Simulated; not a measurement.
# SrTl, PBE: a self-consistent calculation at fixed positions

Program: an electronic-structure code (development build), plane waves with its own PAW datasets. The cell matches entry 1527197 of the Crystallography Open Database, at 0.986 times its volume per atom.

## Input

Lengths are in Å, energies in eV and positions fractional. Keys for the starting density, mixing and convergence are left out.

```yaml
crystal:
  lattice:
    - [4.018983, 0.0, 0.0]
    - [0.0, 4.018983, 0.0]
    - [0.0, 0.0, 4.018983]
  atoms:
    - { symbol: Sr, position: [0.0, 0.0, 0.0] }
    - { symbol: Tl, position: [0.5, 0.5, 0.5] }
kpoints:
  mp_grid: { grid: [5, 5, 5], shift: [0.5, 0.5, 0.5] }
magnetization:
  spin_polarized: false
scf:
  occupations: { method: fermi_dirac, width: 0.0687 }
  lower_state_search: "off"
hamiltonian:
  pseudopotentials: { kind: paw }
  xc: pbe
basis:
  ecutwfc: 420
```

## Result

- Free energy: -14989.2225 eV per cell, -7494.6112 eV per atom (its zero depends on the PAW datasets)
- Energy extrapolated to zero smearing: -14989.2091 eV per cell
- Valence electrons: 23
- k-points at the start of the run: 10
- Spin: not polarised

Electrons near each atom are the smooth valence density's integral over a sphere (radii in Å: Sr 1.40, Tl 1.40). The spheres may overlap, only waves up to 11 Å⁻¹ are summed, and the values aren't ionic charges.

| Atom | Electrons |
|---|---|
| Sr 1 | 8.04 |
| Tl 2 | 11.33 |

Long-wave Fourier components of the smooth valence density, as its integral over the cell times exp(-iG·r), in electrons:

| h k l | d, Å | Re | Im |
|---|---|---|---|
| 0 0 1 | 4.019 | -2.86 | 0.00 |
| 0 1 0 | 4.019 | -2.86 | 0.00 |
| 1 0 0 | 4.019 | -2.86 | 0.00 |
| 0 1 1 | 2.842 | 10.8 | 0.00 |
| 0 1 -1 | 2.842 | 10.8 | 0.00 |
| 1 0 1 | 2.842 | 10.8 | 0.00 |
| 1 0 -1 | 2.842 | 10.8 | 0.00 |
| 1 1 0 | 2.842 | 10.8 | 0.00 |
| 1 -1 0 | 2.842 | 10.8 | 0.00 |
| 1 1 1 | 2.320 | -1.59 | 0.00 |
| 1 1 -1 | 2.320 | -1.59 | 0.00 |
| 1 -1 1 | 2.320 | -1.59 | 0.00 |
| 1 -1 -1 | 2.320 | -1.59 | 0.00 |
| 0 0 2 | 2.010 | 6.17 | 0.00 |

This state isn't known to be the ground state.
